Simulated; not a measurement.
# AgBiN4C2, PBE: a self-consistent calculation at fixed positions

Program: an electronic-structure code (development build), plane waves with its own PAW datasets. The cell is a crystal's, with a point defect. It was generated, and needn't be a real material.

## Input

Lengths are in Å, energies in eV and positions fractional. Keys for the starting density, mixing and convergence are left out.

```yaml
crystal:
  lattice:
    - [3.625319, 0.042248, -0.025622]
    - [-1.776072, 3.162867, 0.079556]
    - [-0.07534, 0.226617, 10.160669]
  atoms:
    - { symbol: Ag, position: [0.030391, 0.013454, 0.508019] }
    - { symbol: Bi, position: [0.033051, 0.017524, 0.992843] }
    - { symbol: "N", position: [0.653401, 0.339101, 0.380737] }
    - { symbol: "N", position: [0.325304, 0.646731, 0.886306] }
    - { symbol: "N", position: [0.638274, 0.314032, 0.111486] }
    - { symbol: "N", position: [0.319617, 0.662214, 0.614234] }
    - { symbol: C, position: [0.636333, 0.316202, 0.250513] }
    - { symbol: C, position: [0.355183, 0.67068, 0.755538] }
kpoints:
  mp_grid: { grid: [6, 6, 2], shift: [0.5, 0.5, 0.5] }
magnetization:
  spin_polarized: false
scf:
  occupations: { method: fermi_dirac }
  lower_state_search: "off"
hamiltonian:
  pseudopotentials: { kind: paw }
  xc: pbe
basis:
  ecutwfc: 420
```

## Result

- Free energy: -22018.8606 eV per cell, -2752.3576 eV per atom (its zero depends on the PAW datasets)
- Energy extrapolated to zero smearing: -22018.8556 eV per cell
- Valence electrons: 62
- k-points at the start of the run: 36
- Spin: not polarised

Electrons near each atom are the smooth valence density's integral over a sphere (radii in Å: Ag 1.40, Bi 1.40, N 1.02, C 1.06). The spheres may overlap, only waves up to 11 Å⁻¹ are summed, and the values aren't ionic charges.

| Atom | Electrons |
|---|---|
| Ag 1 | 17.93 |
| Bi 2 | 12.80 |
| N 3 | 4.96 |
| N 4 | 5.22 |
| N 5 | 5.04 |
| N 6 | 4.81 |
| C 7 | 4.39 |
| C 8 | 4.35 |

Long-wave Fourier components of the smooth valence density, as its integral over the cell times exp(-iG·r), in electrons:

| h k l | d, Å | Re | Im |
|---|---|---|---|
| 0 0 1 | 10.153 | -4.08 | 1.47 |
| 0 0 2 | 5.076 | 23.6 | -0.36 |
| 0 0 3 | 3.384 | -4.32 | 3.36 |
| 1 0 0 | 3.182 | 10.7 | -4.98 |
| 0 1 0 | 3.181 | 12.1 | -2.48 |
| 1 -1 0 | 3.118 | 12.8 | -2.39 |
| 0 1 1 | 3.074 | -16.4 | 0.31 |
| 1 0 1 | 3.043 | 5.99 | 2.56 |
| 1 0 -1 | 3.029 | -16.3 | -1.16 |
| 1 -1 -1 | 3.010 | 6.99 | 0.08 |
| 0 1 -1 | 2.999 | 6.54 | -0.47 |
| 1 -1 1 | 2.952 | -16.2 | 1.57 |
| 0 1 2 | 2.750 | 19.4 | -3.01 |
| 1 0 2 | 2.706 | 19.7 | -4.22 |

This state isn't known to be the ground state.
